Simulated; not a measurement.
# NiBaAg2O5, PBE with spin-orbit coupling: a self-consistent calculation at fixed positions

Program: an electronic-structure code (development build), plane waves with its own PAW datasets. The cell is a known structure type with other elements put in, at an estimated volume. It was generated, and needn't be a real material.

## Input

Lengths are in Å, energies in eV and positions fractional. Keys for the starting density, mixing and convergence are left out.

```yaml
crystal:
  lattice:
    - [0.0, 5.53533, 0.0]
    - [3.610372, 0.0, 0.0]
    - [1.805186, 2.767665, -5.443234]
  atoms:
    - { symbol: Ni, position: [0.5, 0.5, 0.0] }
    - { symbol: Ba, position: [0.0, 0.0, 0.0] }
    - { symbol: Ag, position: [0.7028, 0.2028, 0.5944] }
    - { symbol: Ag, position: [0.2972, 0.7972, 0.4056] }
    - { symbol: O, position: [0.086, 0.325, 0.35] }
    - { symbol: O, position: [0.564, 0.325, 0.35] }
    - { symbol: O, position: [0.914, 0.675, 0.65] }
    - { symbol: O, position: [0.436, 0.675, 0.65] }
    - { symbol: O, position: [0.5, 0.0, 0.0] }
kpoints:
  mp_grid: { grid: [4, 5, 4], shift: [0.0, 0.5, 0.5] }
magnetization:
  noncollinear: true
  spin_orbit: true
scf:
  occupations: { method: fermi_dirac }
hamiltonian:
  pseudopotentials: { kind: paw_fr }
  xc: pbe
basis:
  ecutwfc: 420
```

## Result

- Free energy: -29807.8881 eV per cell, -3311.9876 eV per atom (its zero depends on the PAW datasets)
- Energy extrapolated to zero smearing: -29807.7723 eV per cell
- Valence electrons: 96
- k-points at the start of the run: 26
- Spin: spinor wavefunctions, with every site's spin moment under 0.01 μB

Electrons near each atom are the smooth valence density's integral over a sphere (radii in Å: Ni 1.38, Ba 1.40, Ag 1.40, O 0.95). The spheres may overlap, only waves up to 11 Å⁻¹ are summed, and the values aren't ionic charges.

| Atom | Electrons |
|---|---|
| Ni 1 | 18.21 |
| Ba 2 | 7.40 |
| Ag 3 | 18.50 |
| Ag 4 | 18.50 |
| O 5 | 5.58 |
| O 6 | 5.58 |
| O 7 | 5.58 |
| O 8 | 5.58 |
| O 9 | 5.77 |

Long-wave Fourier components of the smooth valence density, as its integral over the cell times exp(-iG·r), in electrons:

| h k l | d, Å | Re | Im |
|---|---|---|---|
| 0 0 1 | 5.443 | -11.7 | 0.00 |
| 1 0 0 | 4.934 | -25.0 | 0.00 |
| 1 0 1 | 4.934 | -25.0 | 0.00 |
| 0 1 0 | 3.427 | -6.02 | 0.00 |
| 0 1 1 | 3.427 | -6.02 | 0.00 |
| 1 0 2 | 3.035 | 6.27 | 0.00 |
| 1 0 -1 | 3.035 | 6.27 | 0.00 |
| 1 1 1 | 3.024 | -11.4 | 0.00 |
| 1 -1 0 | 3.024 | -11.4 | 0.00 |
| 2 0 1 | 2.768 | 26.8 | 0.00 |
| 0 0 2 | 2.722 | 23.4 | 0.00 |
| 1 1 0 | 2.643 | 29.4 | 0.00 |
| 1 1 2 | 2.643 | 29.4 | 0.00 |
| 1 -1 1 | 2.643 | 29.4 | 0.00 |

A later search on this cell and these settings reached a state 1.1 meV per atom lower, so the state above isn't the ground state.
